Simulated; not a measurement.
# Ir2F4Rb2, BLYP: a self-consistent calculation at fixed positions

Program: an electronic-structure code (development build), plane waves with its own PAW datasets. The cell is a known structure type with other elements put in, at an estimated volume. It was generated, and needn't be a real material.

## Input

Lengths are in Å, energies in eV and positions fractional. Keys for the starting density, mixing and convergence are left out.

```yaml
crystal:
  lattice:
    - [4.985221, 0.0, 0.0]
    - [2.492611, -6.268029, 0.0]
    - [0.0, 0.0, -5.663128]
  atoms:
    - { symbol: Ir, position: [0.0, 0.0, 0.75], spin: 1, spin_axis: [-0.32054, -0.31923, 0.89182] }
    - { symbol: Ir, position: [0.0, 0.0, 0.25], spin: 1, spin_axis: [-0.22245, -0.5206, 0.82431] }
    - { symbol: F, position: [0.104, 0.792, 0.0] }
    - { symbol: F, position: [0.896, 0.208, 0.5] }
    - { symbol: F, position: [0.896, 0.208, 0.0] }
    - { symbol: F, position: [0.104, 0.792, 0.5] }
    - { symbol: Rb, position: [0.308, 0.384, 0.75] }
    - { symbol: Rb, position: [0.692, 0.616, 0.25] }
kpoints:
  mp_grid: { grid: [4, 3, 3], shift: [0.0, 0.5, 0.5] }
magnetization:
  noncollinear: true
  spin_orbit: false
scf:
  occupations: { method: fermi_dirac }
hamiltonian:
  pseudopotentials: { kind: paw }
  xc: blyp
basis:
  ecutwfc: 420
```

## Result

- Free energy: -33719.1611 eV per cell, -4214.8951 eV per atom (its zero depends on the PAW datasets)
- Energy extrapolated to zero smearing: -33719.1397 eV per cell
- Valence electrons: 80
- k-points at the start of the run: 14
- Spin: spinor wavefunctions, with every site's spin moment under 0.01 μB

Electrons near each atom are the smooth valence density's integral over a sphere (radii in Å: Ir 1.40, F 0.96, Rb 1.40). The spheres may overlap, only waves up to 11 Å⁻¹ are summed, and the values aren't ionic charges.

| Atom | Electrons |
|---|---|
| Ir 1 | 16.68 |
| Ir 2 | 16.68 |
| F 3 | 6.85 |
| F 4 | 6.85 |
| F 5 | 6.85 |
| F 6 | 6.85 |
| Rb 7 | 7.45 |
| Rb 8 | 7.45 |

Long-wave Fourier components of the smooth valence density, as its integral over the cell times exp(-iG·r), in electrons:

| h k l | d, Å | Re | Im |
|---|---|---|---|
| 0 1 0 | 6.268 | 26.4 | 0.00 |
| 1 0 0 | 4.632 | 42.2 | 0.00 |
| 1 1 0 | 4.632 | 42.2 | 0.00 |
| 0 1 1 | 4.202 | 7.72 | 0.00 |
| 0 1 -1 | 4.202 | -7.72 | 0.00 |
| 1 0 1 | 3.586 | 9.55 | 0.00 |
| 1 0 -1 | 3.586 | -9.55 | 0.00 |
| 1 1 1 | 3.586 | -9.55 | 0.00 |
| 1 1 -1 | 3.586 | 9.55 | 0.00 |
| 1 2 0 | 3.203 | 20.3 | 0.00 |
| 1 -1 0 | 3.203 | 20.3 | 0.00 |
| 0 2 0 | 3.134 | 2.80 | 0.00 |
| 0 0 2 | 2.832 | -5.95 | 0.00 |
| 1 2 1 | 2.788 | 3.60 | 0.00 |

This state isn't known to be the ground state.
